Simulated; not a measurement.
# SeBi2O2, r2SCAN with spin-orbit coupling: a self-consistent calculation at fixed positions

Program: an electronic-structure code (development build), plane waves with its own PAW datasets. The cell is strained, with displaced atoms. It was generated, and needn't be a real material.

## Input

Lengths are in Å, energies in eV and positions fractional. Keys for the starting density, mixing and convergence are left out.

```yaml
crystal:
  lattice:
    - [-0.057903, 4.058097, -0.040507]
    - [4.126161, -0.057903, -0.040788]
    - [2.09814, 2.063669, -6.108973]
  atoms:
    - { symbol: Se, position: [0.993999, 0.010062, 0.007533] }
    - { symbol: Bi, position: [0.353046, 0.340006, 0.297689] }
    - { symbol: Bi, position: [0.632516, 0.652077, 0.710339] }
    - { symbol: O, position: [0.501217, 0.008146, 0.997623] }
    - { symbol: O, position: [0.006761, 0.493136, 0.998448] }
kpoints:
  mp_grid: { grid: [5, 5, 3], shift: [0.5, 0.0, 0.0] }
magnetization:
  noncollinear: true
  spin_orbit: true
scf:
  occupations: { method: fermi_dirac }
hamiltonian:
  pseudopotentials: { kind: paw_fr }
  xc: r2scan
basis:
  ecutwfc: 500
```

## Result

- Free energy: -31361.1874 eV per cell, -6272.2375 eV per atom (its zero depends on the PAW datasets)
- Energy extrapolated to zero smearing: -31361.1542 eV per cell
- Valence electrons: 58
- k-points at the start of the run: 38
- Spin: spinor wavefunctions, with every site's spin moment under 0.01 μB

Electrons near each atom are the smooth valence density's integral over a sphere (radii in Å: Se 1.40, Bi 1.40, O 0.95). The spheres may overlap, only waves up to 11 Å⁻¹ are summed, and the values aren't ionic charges.

| Atom | Electrons |
|---|---|
| Se 1 | 15.21 |
| Bi 2 | 12.67 |
| Bi 3 | 12.65 |
| O 4 | 5.64 |
| O 5 | 5.63 |

Long-wave Fourier components of the smooth valence density, as the integral over the cell of the density times exp(-iG·r), in electrons:

| h k l | d, Å | Re | Im |
|---|---|---|---|
| 0 0 1 | 6.066 | 18.6 | -0.37 |
| 0 1 1 | 3.930 | -0.53 | -1.78 |
| 0 1 0 | 3.880 | 1.39 | -1.50 |
| 1 0 1 | 3.871 | 1.19 | -0.54 |
| 1 0 0 | 3.823 | -0.17 | -0.28 |
| 0 0 2 | 3.033 | 5.90 | -0.09 |
| 1 -1 0 | 2.934 | 17.2 | 1.55 |
| 0 1 2 | 2.918 | 24.2 | -2.35 |
| 1 0 2 | 2.894 | 24.7 | -0.86 |
| 0 1 -1 | 2.858 | 24.5 | 0.13 |
| 1 1 1 | 2.851 | 16.7 | 0.07 |
| 1 0 -1 | 2.834 | 23.7 | 1.70 |
| 1 -1 1 | 2.642 | -3.20 | 0.60 |
| 1 -1 -1 | 2.641 | -0.64 | 1.61 |

This state isn't known to be the ground state.
